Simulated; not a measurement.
# SeO2Gd2, a composed functional: a self-consistent calculation at fixed positions

Program: an electronic-structure code (development build), plane waves with its own PAW datasets. The cell is strained, with displaced atoms. It was generated, and needn't be a real material.

## Input

Lengths are in Å, energies in eV and positions fractional. Keys for the starting density, mixing and convergence are left out.

```yaml
crystal:
  lattice:
    - [3.83026, 0.023219, 0.001229]
    - [-1.895022, 3.264938, 0.025552]
    - [0.002175, 0.053471, 6.76239]
  atoms:
    - { symbol: Se, position: [0.025612, 0.01311, 0.997968] }
    - { symbol: O, position: [0.345425, 0.67378, 0.608303] }
    - { symbol: O, position: [0.686894, 0.35472, 0.380004] }
    - { symbol: Gd, position: [0.342384, 0.662203, 0.296783] }
    - { symbol: Gd, position: [0.668702, 0.35583, 0.713077] }
kpoints:
  mp_grid: { grid: [5, 6, 3], shift: [0.0, 0.5, 0.5] }
magnetization:
  spin_polarized: false
scf:
  occupations: { method: cold, width: 0.0141 }
  lower_state_search: "off"
hamiltonian:
  pseudopotentials: { kind: paw }
  xc: { exchange: rpbe, correlation: lda }
basis:
  ecutwfc: 420
```

## Result

- Free energy: -25496.0222 eV per cell, -5099.2044 eV per atom (its zero depends on the PAW datasets)
- Energy extrapolated to zero smearing: -25496.0221 eV per cell
- Valence electrons: 64
- k-points at the start of the run: 45
- Spin: not polarised

Electrons near each atom are the smooth valence density's integral over a sphere (radii in Å: Se 1.40, O 0.95, Gd 1.40). The spheres may overlap, only waves up to 11 Å⁻¹ are summed, and the values aren't ionic charges.

| Atom | Electrons |
|---|---|
| Se 1 | 15.27 |
| O 2 | 5.79 |
| O 3 | 5.78 |
| Gd 4 | 16.08 |
| Gd 5 | 15.98 |

Long-wave Fourier components of the smooth valence density, as its integral over the cell times exp(-iG·r), in electrons:

| h k l | d, Å | Re | Im |
|---|---|---|---|
| 0 0 1 | 6.762 | -2.06 | 0.12 |
| 0 0 2 | 3.381 | -6.86 | 1.66 |
| 1 0 0 | 3.324 | -5.01 | -0.98 |
| 1 -1 0 | 3.289 | -2.34 | -1.08 |
| 0 1 0 | 3.276 | -6.61 | 0.24 |
| 1 0 1 | 2.993 | 4.98 | -1.23 |
| 1 0 -1 | 2.973 | 29.0 | -1.73 |
| 0 1 1 | 2.967 | 29.2 | -2.39 |
| 1 -1 -1 | 2.967 | 3.24 | -2.28 |
| 1 -1 1 | 2.949 | 29.5 | -0.92 |
| 0 1 -1 | 2.930 | 6.11 | -1.79 |
| 1 0 2 | 2.381 | 16.6 | -2.46 |
| 0 1 2 | 2.372 | 16.3 | -0.76 |
| 1 -1 -2 | 2.366 | 15.4 | 0.78 |

A later search on this cell and these settings reached a state 4.4 meV per atom lower, so the state above isn't the ground state.
